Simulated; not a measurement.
# YP, r2SCAN: a self-consistent calculation at fixed positions

Program: an electronic-structure code (development build), plane waves with its own PAW datasets. The cell is a known structure type with other elements put in, then strained and with its atoms displaced. It was generated, and needn't be a real material.

## Input

Lengths are in Å, energies in eV and positions fractional. Keys for the starting density, mixing and convergence are left out.

```yaml
crystal:
  lattice:
    - [-0.063656, 2.927988, 2.847199]
    - [2.79893, -0.030876, 2.814419]
    - [2.80012, 2.896397, -0.032065]
  atoms:
    - { symbol: "Y", position: [0.482043, 0.530018, 0.467361] }
    - { symbol: P, position: [0.033276, 0.981267, 0.986905] }
kpoints:
  mp_grid: { grid: [5, 5, 5], shift: [0.0, 0.0, 0.5] }
magnetization:
  spin_polarized: false
scf:
  occupations: { method: fermi_dirac, width: 0.0709 }
  lower_state_search: "off"
hamiltonian:
  pseudopotentials: { kind: paw }
  xc: r2scan
basis:
  ecutwfc: 500
```

## Result

- Free energy: -4622.5323 eV per cell, -2311.2661 eV per atom (its zero depends on the PAW datasets)
- Energy extrapolated to zero smearing: -4622.5321 eV per cell
- Valence electrons: 16
- k-points at the start of the run: 63
- Spin: not polarised

Electrons near each atom are the smooth valence density's integral over a sphere (radii in Å: Y 1.40, P 1.39). The spheres may overlap, only waves up to 11 Å⁻¹ are summed, and the values aren't ionic charges.

| Atom | Electrons |
|---|---|
| Y 1 | 8.82 |
| P 2 | 4.66 |

Long-wave Fourier components of the smooth valence density, as its integral over the cell times exp(-iG·r), in electrons:

| h k l | d, Å | Re | Im |
|---|---|---|---|
| 1 0 0 | 3.361 | -3.55 | -1.18 |
| 0 0 1 | 3.313 | -3.40 | -1.00 |
| 0 1 0 | 3.309 | -3.42 | 1.38 |
| 1 1 1 | 3.262 | -3.45 | -0.77 |
| 1 0 1 | 2.927 | 6.57 | 1.33 |
| 1 1 0 | 2.846 | 6.52 | -0.52 |
| 0 1 1 | 2.830 | 6.44 | 0.42 |
| 1 -1 0 | 2.057 | 3.19 | 0.77 |
| 0 1 -1 | 2.041 | 3.06 | -1.12 |
| 2 1 1 | 2.041 | 3.19 | 0.64 |
| 1 0 -1 | 2.030 | 3.20 | -0.36 |
| 1 1 2 | 2.013 | 3.00 | 0.97 |
| 1 2 1 | 1.984 | 3.02 | -0.14 |
| 2 0 1 | 1.770 | -2.04 | -0.91 |

This state isn't known to be the ground state.
